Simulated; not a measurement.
# Os2S4, PBE with spin-orbit coupling: a self-consistent calculation at fixed positions

Program: an electronic-structure code (development build), plane waves with its own PAW datasets. The cell is a known structure type with other elements put in, at an estimated volume. It was generated, and needn't be a real material.

## Input

Lengths are in Å, energies in eV and positions fractional. Keys for the starting density, mixing and convergence are left out.

```yaml
crystal:
  lattice:
    - [3.523042, 2.287549, 0.0]
    - [3.523042, -2.287549, 0.0]
    - [1.712436, 0.0, -6.868195]
  atoms:
    - { symbol: Os, position: [0.202, 0.798, 0.75] }
    - { symbol: Os, position: [0.798, 0.202, 0.25] }
    - { symbol: S, position: [0.422, 0.158, 0.918] }
    - { symbol: S, position: [0.842, 0.578, 0.582] }
    - { symbol: S, position: [0.578, 0.842, 0.082] }
    - { symbol: S, position: [0.158, 0.422, 0.418] }
kpoints:
  mp_grid: { grid: [5, 5, 3], shift: [0.5, 0.5, 0.5] }
magnetization:
  noncollinear: true
  spin_orbit: true
scf:
  occupations: { method: fermi_dirac, width: 0.0366 }
hamiltonian:
  pseudopotentials: { kind: paw_fr }
  xc: pbe
basis:
  ecutwfc: 420
```

## Result

- Free energy: -26420.2005 eV per cell, -4403.3668 eV per atom (its zero depends on the PAW datasets)
- Energy extrapolated to zero smearing: -26420.1916 eV per cell
- Valence electrons: 56
- k-points at the start of the run: 24
- Spin: spinor wavefunctions, with every site's spin moment under 0.01 μB

Electrons near each atom are the smooth valence density's integral over a sphere (radii in Å: Os 1.40, S 1.32). The spheres may overlap, only waves up to 11 Å⁻¹ are summed, and the values aren't ionic charges.

| Atom | Electrons |
|---|---|
| Os 1 | 14.49 |
| Os 2 | 14.49 |
| S 3 | 6.27 |
| S 4 | 6.27 |
| S 5 | 6.27 |
| S 6 | 6.27 |

Long-wave Fourier components of the smooth valence density, as the integral over the cell of the density times exp(-iG·r), in electrons:

| h k l | d, Å | Re | Im |
|---|---|---|---|
| 0 1 0 | 3.802 | 4.23 | 0.00 |
| 1 0 0 | 3.802 | 4.23 | 0.00 |
| 0 1 1 | 3.534 | -10.8 | 0.00 |
| 1 0 1 | 3.534 | 10.8 | 0.00 |
| 0 0 2 | 3.434 | -14.1 | 0.00 |
| 1 1 0 | 3.418 | 9.56 | 0.00 |
| 1 0 -1 | 3.152 | -24.1 | 0.00 |
| 0 1 -1 | 3.152 | 24.1 | 0.00 |
| 1 1 2 | 2.783 | -24.3 | 0.00 |
| 0 1 2 | 2.738 | -0.72 | 0.00 |
| 1 0 2 | 2.738 | -0.72 | 0.00 |
| 0 1 -2 | 2.393 | -8.14 | 0.00 |
| 1 0 -2 | 2.393 | -8.14 | 0.00 |
| 1 -1 0 | 2.288 | -11.6 | 0.00 |

This state isn't known to be the ground state.
